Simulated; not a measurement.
# Pt3S4Cd2, r2SCAN0: a self-consistent calculation at fixed positions

Program: an electronic-structure code (development build), plane waves with its own PAW datasets. The cell is a known structure type with other elements put in, at an estimated volume. It was generated, and needn't be a real material.

## Input

Lengths are in Å, energies in eV and positions fractional. Keys for the starting density, mixing and convergence are left out.

```yaml
crystal:
  lattice:
    - [-5.115772, 0.0, 3.010109]
    - [5.115772, 0.0, 3.010109]
    - [0.0, 6.406491, 3.010109]
  atoms:
    - { symbol: Pt, position: [0.0, 0.0, 0.0] }
    - { symbol: S, position: [0.719, 0.049, 0.232] }
    - { symbol: S, position: [0.281, 0.951, 0.768] }
    - { symbol: S, position: [0.951, 0.281, 0.768] }
    - { symbol: S, position: [0.049, 0.719, 0.232] }
    - { symbol: Pt, position: [0.0, 0.5, 0.0] }
    - { symbol: Pt, position: [0.5, 0.0, 0.0] }
    - { symbol: Cd, position: [0.658, 0.658, 0.684] }
    - { symbol: Cd, position: [0.342, 0.342, 0.316] }
kpoints:
  mp_grid: { grid: [2, 2, 2], shift: [0, 0, 0] }
magnetization:
  spin_polarized: false
scf:
  occupations: { method: cold, width: 0.1529 }
hamiltonian:
  pseudopotentials: { kind: paw }
  xc: r2scan0
basis:
  ecutwfc: 500
```

## Result

The hybrid ran on the mesh above. Its free energy and density were then corrected to a 4×4×3 mesh, by adding the change that an r2SCAN run showed between the two meshes.

- Free energy: -57758.6177 eV per cell, -6417.6242 eV per atom (its zero depends on the PAW datasets)
- Valence electrons: 118
- k-points at the start of the run: 5
- Spin: not polarised

Electrons near each atom are the smooth valence density's integral over a sphere (radii in Å: Pt 1.40, S 1.32, Cd 1.40). The spheres may overlap, only waves up to 11 Å⁻¹ are summed, and the values aren't ionic charges.

| Atom | Electrons |
|---|---|
| Pt 1 | 17.57 |
| S 2 | 5.71 |
| S 3 | 5.71 |
| S 4 | 5.71 |
| S 5 | 5.71 |
| Pt 6 | 17.45 |
| Pt 7 | 17.45 |
| Cd 8 | 18.41 |
| Cd 9 | 18.41 |

Long-wave Fourier components of the smooth valence density, as its integral over the cell times exp(-iG·r), in electrons:

| h k l | d, Å | Re | Im |
|---|---|---|---|
| 0 0 1 | 6.407 | 35.5 | 0.00 |
| 1 -1 0 | 5.116 | 10.4 | 0.00 |
| 0 1 0 | 4.809 | 2.90 | 0.00 |
| 0 1 1 | 4.809 | 2.90 | 0.00 |
| 1 0 0 | 4.809 | 2.90 | 0.00 |
| 1 0 1 | 4.809 | 2.90 | 0.00 |
| 1 -1 1 | 3.998 | -26.7 | 0.00 |
| 1 -1 -1 | 3.998 | -26.7 | 0.00 |
| 0 1 2 | 3.297 | 36.2 | 0.00 |
| 0 1 -1 | 3.297 | 36.2 | 0.00 |
| 1 0 2 | 3.297 | 36.2 | 0.00 |
| 1 0 -1 | 3.297 | 36.2 | 0.00 |
| 0 0 2 | 3.203 | 4.56 | 0.00 |
| 1 1 1 | 3.010 | 26.3 | 0.00 |

This state isn't known to be the ground state.
